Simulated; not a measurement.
# CuY2F6, LDA +U: a self-consistent calculation at fixed positions

Program: an electronic-structure code (development build), plane waves with its own PAW datasets. The cell is a known structure type with other elements put in, at an estimated volume. It was generated, and needn't be a real material.

## Input

Lengths are in Å, energies in eV and positions fractional. Keys for the starting density, mixing and convergence are left out.

```yaml
crystal:
  lattice:
    - [5.7421, 0.0, 0.0]
    - [-2.87105, 4.972808, 0.0]
    - [0.0, 0.0, 4.624733]
  symmetry: { detect: false, time_reversal: true }
  atoms:
    - { symbol: Cu, position: [0.0, 0.0, 0.0], spin: 1.0 }
    - { symbol: "Y", position: [0.6667, 0.3333, 0.3072] }
    - { symbol: "Y", position: [0.3333, 0.6667, 0.6928] }
    - { symbol: F, position: [0.144, 0.856, 0.2083] }
    - { symbol: F, position: [0.144, 0.288, 0.2083] }
    - { symbol: F, position: [0.712, 0.856, 0.2083] }
    - { symbol: F, position: [0.856, 0.144, 0.7917] }
    - { symbol: F, position: [0.288, 0.144, 0.7917] }
    - { symbol: F, position: [0.856, 0.712, 0.7917] }
kpoints:
  mp_grid: { grid: [4, 4, 4], shift: [0.0, 0.0, 0.5] }
magnetization:
  spin_polarized: true
scf:
  occupations: { method: cold, width: 0.0189 }
  lower_state_search: standard
hamiltonian:
  pseudopotentials: { kind: paw }
  xc: lda
  hubbard:
    projectors: all-electron-ortho-atomic
    sites: [{ species: Cu, l: d, u_eff: 6.34 }]
    double_counting: amf
basis:
  ecutwfc: 420
```

## Result

- Free energy: -18809.6081 eV per cell, -2089.9565 eV per atom (its zero depends on the PAW datasets)
- Energy extrapolated to zero smearing: -18809.6080 eV per cell
- Valence electrons: 83
- k-points at the start of the run: 32
- Spin: collinear
- Total spin moment of the cell: about -0.6 μB

Electrons near each atom are the smooth valence density's integral over a sphere (radii in Å: Cu 1.40, Y 1.40, F 0.96). The spheres may overlap, only waves up to 11 Å⁻¹ are summed, and the values aren't ionic charges. The spin moments are the program's own, from other spheres that don't overlap.

| Atom | Electrons | Spin moment, μB |
|---|---|---|
| Cu 1 | 22.49 | 0.74 |
| Y 2 | 8.59 | -0.40 |
| Y 3 | 8.59 | -0.40 |
| F 4 | 6.74 | 0.01 |
| F 5 | 6.74 | 0.01 |
| F 6 | 6.74 | 0.03 |
| F 7 | 6.74 | 0.01 |
| F 8 | 6.74 | 0.03 |
| F 9 | 6.74 | 0.01 |

Eigenvalues of the Hubbard occupation matrices (spin up; spin down):

- Cu 1 3d: 0.93 0.97 0.99 0.99 0.99; 0.27 0.91 0.99 0.99 0.99

Long-wave Fourier components of the smooth valence density, as its integral over the cell times exp(-iG·r), in electrons:

| h k l | d, Å | Re | Im |
|---|---|---|---|
| 0 1 0 | 4.973 | 22.0 | 0.00 |
| 1 0 0 | 4.973 | 22.0 | 0.00 |
| 1 -1 0 | 4.973 | 21.9 | 0.00 |
| 0 0 1 | 4.625 | 21.0 | 0.00 |
| 0 1 1 | 3.387 | 17.4 | 0.00 |
| 0 1 -1 | 3.387 | 22.9 | 0.00 |
| 1 0 1 | 3.387 | 22.8 | 0.00 |
| 1 0 -1 | 3.387 | 17.5 | 0.00 |
| 1 -1 1 | 3.387 | 17.4 | 0.00 |
| 1 -1 -1 | 3.387 | 22.9 | 0.00 |
| 1 1 0 | 2.871 | 15.2 | 0.00 |
| 1 -2 0 | 2.871 | 15.1 | 0.00 |
| 2 -1 0 | 2.871 | 15.2 | 0.00 |
| 0 2 0 | 2.486 | -4.21 | 0.00 |

This state isn't known to be the ground state.
